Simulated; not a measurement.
# TiB2, a composed functional: a self-consistent calculation at fixed positions

Program: an electronic-structure code (development build), plane waves with its own PAW datasets. The cell is strained, with displaced atoms. It was generated, and needn't be a real material.

## Input

Lengths are in Å, energies in eV and positions fractional. Keys for the starting density, mixing and convergence are left out.

```yaml
crystal:
  lattice:
    - [1.540734, 2.733901, 0.005469]
    - [-1.491695, 2.705589, -0.057704]
    - [0.067482, -0.032214, 3.268463]
  atoms:
    - { symbol: Ti, position: [0.970243, 0.047698, 0.056493] }
    - { symbol: B, position: [0.332219, 0.331435, 0.49011] }
    - { symbol: B, position: [0.705257, 0.669472, 0.508587] }
kpoints:
  mp_grid: { grid: [4, 4, 3], shift: [0, 0, 0] }
magnetization:
  spin_polarized: false
scf:
  occupations: { method: fermi_dirac }
hamiltonian:
  pseudopotentials: { kind: paw }
  xc: { preset: r2scan0, exx: 0.171 }
basis:
  ecutwfc: 500
```

## Result

The hybrid ran on the mesh above. Its free energy and density were then corrected to a 7×7×6 mesh, by adding the change that an r2SCAN run showed between the two meshes.

- Free energy: -2819.2163 eV per cell, -939.7388 eV per atom (its zero depends on the PAW datasets)
- Valence electrons: 18
- k-points at the start of the run: 26
- Spin: not polarised

Electrons near each atom are the smooth valence density's integral over a sphere (radii in Å: Ti 1.40, B 1.15). The spheres may overlap, only waves up to 11 Å⁻¹ are summed, and the values aren't ionic charges.

| Atom | Electrons |
|---|---|
| Ti 1 | 11.34 |
| B 2 | 3.39 |
| B 3 | 3.39 |

Long-wave Fourier components of the smooth valence density, as its integral over the cell times exp(-iG·r), in electrons:

| h k l | d, Å | Re | Im |
|---|---|---|---|
| 0 0 1 | 3.266 | 4.13 | -2.78 |
| 1 1 0 | 2.719 | 5.10 | -0.56 |
| 1 0 0 | 2.668 | 5.53 | 1.34 |
| 0 1 0 | 2.626 | 5.03 | -1.92 |
| 1 1 -1 | 2.111 | 5.71 | 1.13 |
| 1 0 1 | 2.094 | 5.37 | -0.90 |
| 0 1 -1 | 2.094 | 5.74 | 0.28 |
| 1 1 1 | 2.069 | 5.24 | -2.32 |
| 1 0 -1 | 2.040 | 4.60 | 2.41 |
| 0 1 1 | 2.002 | 4.16 | -2.83 |
| 0 0 2 | 1.633 | 2.98 | -2.20 |
| 2 1 0 | 1.569 | 3.37 | 0.19 |
| 1 2 0 | 1.543 | 3.00 | -1.24 |
| 1 -1 0 | 1.515 | 2.68 | 1.38 |

This state isn't known to be the ground state.
